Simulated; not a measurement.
# Ni4Si4Y3F3, r2SCAN: a self-consistent calculation at fixed positions

Program: an electronic-structure code (development build), plane waves with its own PAW datasets. The cell is a known structure type with other elements put in, at an estimated volume. It was generated, and needn't be a real material.

## Input

Lengths are in Å, energies in eV and positions fractional. Keys for the starting density, mixing and convergence are left out.

```yaml
crystal:
  lattice:
    - [0.0, 3.856562, 0.0]
    - [3.856562, 0.0, 0.0]
    - [1.928281, 1.928281, -13.893714]
  atoms:
    - { symbol: Ni, position: [0.10105, 0.60105, 0.7979] }
    - { symbol: Ni, position: [0.60105, 0.10105, 0.7979] }
    - { symbol: Ni, position: [0.89895, 0.39895, 0.2021] }
    - { symbol: Ni, position: [0.39895, 0.89895, 0.2021] }
    - { symbol: Si, position: [0.1471, 0.1471, 0.7058] }
    - { symbol: Si, position: [0.8529, 0.8529, 0.2942] }
    - { symbol: Si, position: [0.5578, 0.5578, 0.8844] }
    - { symbol: Si, position: [0.4422, 0.4422, 0.1156] }
    - { symbol: "Y", position: [0.0, 0.0, 0.0] }
    - { symbol: F, position: [0.2037, 0.2037, 0.5926] }
    - { symbol: F, position: [0.7963, 0.7963, 0.4074] }
    - { symbol: F, position: [0.5, 0.5, 0.0] }
    - { symbol: "Y", position: [0.29935, 0.29935, 0.4013] }
    - { symbol: "Y", position: [0.70065, 0.70065, 0.5987] }
kpoints:
  mp_grid: { grid: [5, 5, 2], shift: [0.0, 0.0, 0.5] }
magnetization:
  spin_polarized: false
scf:
  occupations: { method: fermi_dirac }
  lower_state_search: "off"
hamiltonian:
  pseudopotentials: { kind: paw }
  xc: r2scan
basis:
  ecutwfc: 500
```

## Result

- Free energy: -39948.9029 eV per cell, -2853.4931 eV per atom (its zero depends on the PAW datasets)
- Energy extrapolated to zero smearing: -39948.7918 eV per cell
- Valence electrons: 142
- k-points at the start of the run: 15
- Spin: not polarised

Electrons near each atom are the smooth valence density's integral over a sphere (radii in Å: Ni 1.38, Si 1.40, Y 1.40, F 0.96). The spheres may overlap, only waves up to 11 Å⁻¹ are summed, and the values aren't ionic charges.

| Atom | Electrons |
|---|---|
| Ni 1 | 18.05 |
| Ni 2 | 18.05 |
| Ni 3 | 18.05 |
| Ni 4 | 18.05 |
| Si 5 | 5.03 |
| Si 6 | 5.03 |
| Si 7 | 4.92 |
| Si 8 | 4.92 |
| Y 9 | 8.79 |
| F 10 | 6.88 |
| F 11 | 6.88 |
| F 12 | 7.02 |
| Y 13 | 8.79 |
| Y 14 | 8.79 |

Long-wave Fourier components of the smooth valence density, as its integral over the cell times exp(-iG·r), in electrons:

| h k l | d, Å | Re | Im |
|---|---|---|---|
| 0 0 1 | 13.894 | 13.4 | 0.00 |
| 0 0 2 | 6.947 | -33.8 | 0.00 |
| 0 0 3 | 4.631 | -29.2 | 0.00 |
| 0 1 0 | 3.820 | -0.99 | 0.00 |
| 0 1 1 | 3.820 | -0.99 | 0.00 |
| 1 0 0 | 3.820 | -0.99 | 0.00 |
| 1 0 1 | 3.820 | -0.99 | 0.00 |
| 0 1 2 | 3.560 | -2.50 | 0.00 |
| 0 1 -1 | 3.560 | -2.50 | 0.00 |
| 1 0 2 | 3.560 | -2.50 | 0.00 |
| 1 0 -1 | 3.560 | -2.50 | 0.00 |
| 0 0 4 | 3.473 | 13.6 | 0.00 |
| 0 1 3 | 3.168 | 0.34 | 0.00 |
| 0 1 -2 | 3.168 | 0.34 | 0.00 |

This state isn't known to be the ground state.
